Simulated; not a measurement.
# O6Pb2TeMg, HSE06: a self-consistent calculation at fixed positions

Program: an electronic-structure code (development build), plane waves with its own PAW datasets. The cell is strained, with displaced atoms. It was generated, and needn't be a real material.

## Input

Lengths are in Å, energies in eV and positions fractional. Keys for the starting density, mixing and convergence are left out.

```yaml
crystal:
  lattice:
    - [-0.004115, 4.0063, 3.984429]
    - [3.952427, 0.002394, 3.97792]
    - [3.970394, 4.017757, -0.015572]
  atoms:
    - { symbol: O, position: [0.73979, 0.260884, 0.268841] }
    - { symbol: O, position: [0.27156, 0.735328, 0.252789] }
    - { symbol: O, position: [0.261063, 0.734492, 0.74423] }
    - { symbol: O, position: [0.74046, 0.251895, 0.743507] }
    - { symbol: O, position: [0.260642, 0.26083, 0.736739] }
    - { symbol: O, position: [0.747521, 0.733984, 0.266591] }
    - { symbol: Pb, position: [0.257162, 0.246735, 0.248462] }
    - { symbol: Pb, position: [0.760027, 0.748562, 0.753769] }
    - { symbol: Te, position: [0.489754, 0.500768, 0.501921] }
    - { symbol: Mg, position: [0.013805, 0.99405, 1.5e-05] }
kpoints:
  mp_grid: { grid: [2, 2, 2], shift: [0, 0, 0] }
magnetization:
  spin_polarized: false
scf:
  occupations: { method: gaussian, width: 0.1283 }
hamiltonian:
  pseudopotentials: { kind: paw }
  xc: hse06
basis:
  ecutwfc: 420
```

## Result

The hybrid ran on the mesh above. Its free energy and density were then corrected to a 4×4×4 mesh, by adding the change that a PBE run showed between the two meshes.

- Free energy: -36130.6329 eV per cell, -3613.0633 eV per atom (its zero depends on the PAW datasets)
- Valence electrons: 90
- k-points at the start of the run: 8
- Spin: not polarised

Electrons near each atom are the smooth valence density's integral over a sphere (radii in Å: O 0.95, Pb 1.40, Te 1.40, Mg 1.40). The spheres may overlap, only waves up to 11 Å⁻¹ are summed, and the values aren't ionic charges.

| Atom | Electrons |
|---|---|
| O 1 | 5.80 |
| O 2 | 5.81 |
| O 3 | 5.80 |
| O 4 | 5.74 |
| O 5 | 5.82 |
| O 6 | 5.75 |
| Pb 7 | 11.73 |
| Pb 8 | 11.73 |
| Te 9 | 15.57 |
| Mg 10 | 9.56 |

Long-wave Fourier components of the smooth valence density, as its integral over the cell times exp(-iG·r), in electrons:

| h k l | d, Å | Re | Im |
|---|---|---|---|
| 0 0 1 | 4.622 | -5.58 | 0.18 |
| 1 0 0 | 4.604 | -5.78 | -1.36 |
| 1 1 1 | 4.598 | -6.52 | -0.87 |
| 0 1 0 | 4.594 | -5.99 | 0.29 |
| 1 0 1 | 4.011 | 10.7 | 0.48 |
| 1 1 0 | 3.989 | 10.7 | 1.25 |
| 0 1 1 | 3.963 | 10.7 | 0.83 |
| 0 1 -1 | 2.832 | 20.9 | 0.64 |
| 2 1 1 | 2.825 | 20.7 | -1.03 |
| 1 1 2 | 2.824 | 20.9 | -0.65 |
| 1 0 -1 | 2.819 | 20.8 | -1.23 |
| 1 -1 0 | 2.814 | 20.8 | -0.77 |
| 1 2 1 | 2.804 | 20.8 | 0.49 |
| 1 0 2 | 2.420 | -2.20 | -0.70 |

This state isn't known to be the ground state.
